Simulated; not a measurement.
# O8Ta2Lu2YbSn3, PBE: a self-consistent calculation at fixed positions

Program: an electronic-structure code (development build), plane waves with its own PAW datasets. The cell is a stack of two films. It was generated, and needn't be a real material.

## Input

Lengths are in Å, energies in eV and positions fractional. Keys for the starting density, mixing and convergence are left out.

```yaml
crystal:
  lattice:
    - [4.915846, 0.040463, 0.009662]
    - [-0.0412, -5.296392, -0.002152]
    - [0.020426, 0.004467, 10.782742]
  atoms:
    - { symbol: O, position: [0.278938, 0.298822, 0.210191] }
    - { symbol: O, position: [0.01197, 0.310146, 0.456539] }
    - { symbol: O, position: [0.486484, 0.111131, 0.455259] }
    - { symbol: O, position: [0.750409, 0.14073, 0.182765] }
    - { symbol: O, position: [0.88919, 0.651927, 0.212004] }
    - { symbol: O, position: [0.375643, 0.681195, 0.442937] }
    - { symbol: O, position: [0.939986, 0.805337, 0.442874] }
    - { symbol: O, position: [0.369602, 0.757987, 0.201962] }
    - { symbol: Ta, position: [0.085722, 0.530703, 0.080211] }
    - { symbol: Ta, position: [0.583358, 0.901218, 0.054433] }
    - { symbol: Lu, position: [0.132228, 0.970155, 0.311103] }
    - { symbol: Lu, position: [0.647775, 0.45646, 0.343966] }
    - { symbol: Yb, position: [0.055305, 0.782659, 0.852282] }
    - { symbol: Sn, position: [0.070073, 0.275612, 0.659428] }
    - { symbol: Sn, position: [0.569197, 0.255859, 0.871764] }
    - { symbol: Sn, position: [0.551248, 0.827442, 0.635492] }
kpoints:
  mp_grid: { grid: [4, 4, 2], shift: [0.0, 0.0, 0.0] }
magnetization:
  spin_polarized: false
scf:
  occupations: { method: fermi_dirac }
  lower_state_search: "off"
hamiltonian:
  pseudopotentials: { kind: paw }
  xc: pbe
basis:
  ecutwfc: 420
```

## Result

- Free energy: -85735.8332 eV per cell, -5358.4896 eV per atom (its zero depends on the PAW datasets)
- Energy extrapolated to zero smearing: -85735.6074 eV per cell
- Valence electrons: 190
- k-points at the start of the run: 20
- Spin: not polarised

Electrons near each atom are the smooth valence density's integral over a sphere (radii in Å: O 0.95, Ta 1.40, Lu 1.40, Yb 1.40, Sn 1.40). The spheres may overlap, only waves up to 11 Å⁻¹ are summed, and the values aren't ionic charges.

| Atom | Electrons |
|---|---|
| O 1 | 5.64 |
| O 2 | 5.49 |
| O 3 | 5.45 |
| O 4 | 5.59 |
| O 5 | 5.82 |
| O 6 | 5.52 |
| O 7 | 5.55 |
| O 8 | 5.75 |
| Ta 9 | 11.34 |
| Ta 10 | 11.08 |
| Lu 11 | 23.51 |
| Lu 12 | 23.05 |
| Yb 13 | 22.08 |
| Sn 14 | 12.05 |
| Sn 15 | 12.24 |
| Sn 16 | 11.96 |

Long-wave Fourier components of the smooth valence density, as its integral over the cell times exp(-iG·r), in electrons:

| h k l | d, Å | Re | Im |
|---|---|---|---|
| 0 0 1 | 10.783 | -8.56 | -32.9 |
| 0 0 2 | 5.391 | -23.3 | 30.8 |
| 0 1 0 | 5.296 | 6.81 | 15.6 |
| 1 0 0 | 4.915 | 10.8 | -5.41 |
| 0 1 -1 | 4.755 | 3.77 | 5.12 |
| 0 1 1 | 4.752 | -1.52 | 16.3 |
| 1 0 1 | 4.479 | 6.11 | 3.76 |
| 1 0 -1 | 4.466 | 4.63 | -5.60 |
| 0 1 -2 | 3.780 | 0.03 | 2.52 |
| 0 1 2 | 3.777 | -7.40 | 0.65 |
| 1 0 2 | 3.639 | -14.0 | 14.5 |
| 1 -1 0 | 3.632 | -4.58 | -28.5 |
| 1 0 -2 | 3.625 | -10.5 | 0.23 |
| 0 0 3 | 3.594 | 6.83 | 4.32 |

This state isn't known to be the ground state.
